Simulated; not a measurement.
# KClO3, a composed functional: a self-consistent calculation at fixed positions

Program: an electronic-structure code (development build), plane waves with its own PAW datasets. The cell is a known structure type with other elements put in, at an estimated volume. It was generated, and needn't be a real material.

## Input

Lengths are in Å, energies in eV and positions fractional. Keys for the starting density, mixing and convergence are left out.

```yaml
crystal:
  lattice:
    - [4.265999, 0.0, 0.0]
    - [0.297583, 4.255603, 0.0]
    - [0.297583, 0.277498, 4.246554]
  atoms:
    - { symbol: K, position: [0.0, 0.0, 0.0] }
    - { symbol: Cl, position: [0.5, 0.5, 0.5] }
    - { symbol: O, position: [0.58, 0.58, 0.125] }
    - { symbol: O, position: [0.125, 0.58, 0.58] }
    - { symbol: O, position: [0.58, 0.125, 0.58] }
kpoints:
  mp_grid: { grid: [4, 4, 4], shift: [0.0, 0.0, 0.0] }
magnetization:
  spin_polarized: false
scf:
  occupations: { method: cold, width: 0.0549 }
  lower_state_search: "off"
hamiltonian:
  pseudopotentials: { kind: paw }
  xc: { exchange: { b88: 0.13, rpbe: 0.87 }, correlation: pbe }
basis:
  ecutwfc: 420
```

## Result

- Free energy: -4327.9262 eV per cell, -865.5852 eV per atom (its zero depends on the PAW datasets)
- Energy extrapolated to zero smearing: -4327.9262 eV per cell
- Valence electrons: 34
- k-points at the start of the run: 13
- Spin: not polarised

Electrons near each atom are the smooth valence density's integral over a sphere (radii in Å: K 1.40, Cl 1.28, O 0.95). The spheres may overlap, only waves up to 11 Å⁻¹ are summed, and the values aren't ionic charges.

| Atom | Electrons |
|---|---|
| K 1 | 7.86 |
| Cl 2 | 7.52 |
| O 3 | 5.67 |
| O 4 | 5.67 |
| O 5 | 5.67 |

Long-wave Fourier components of the smooth valence density, as the integral over the cell of the density times exp(-iG·r), in electrons:

| h k l | d, Å | Re | Im |
|---|---|---|---|
| 0 0 1 | 4.247 | -3.49 | 1.37 |
| 0 1 0 | 4.247 | -3.49 | 1.37 |
| 1 0 0 | 4.247 | -3.49 | 1.37 |
| 0 1 1 | 3.106 | 8.43 | 4.80 |
| 1 1 0 | 3.106 | 8.43 | 4.80 |
| 1 0 1 | 3.106 | 8.43 | 4.80 |
| 0 1 -1 | 2.909 | 3.83 | 0.00 |
| 1 -1 0 | 2.909 | 3.83 | 0.00 |
| 1 0 -1 | 2.909 | 3.83 | 0.00 |
| 1 1 1 | 2.629 | -0.66 | -11.5 |
| 1 1 -1 | 2.400 | 10.7 | -6.00 |
| 1 -1 1 | 2.400 | 10.7 | -6.00 |
| 1 -1 -1 | 2.400 | 10.7 | 6.00 |
| 0 0 2 | 2.123 | 8.30 | -8.81 |

This state isn't known to be the ground state.
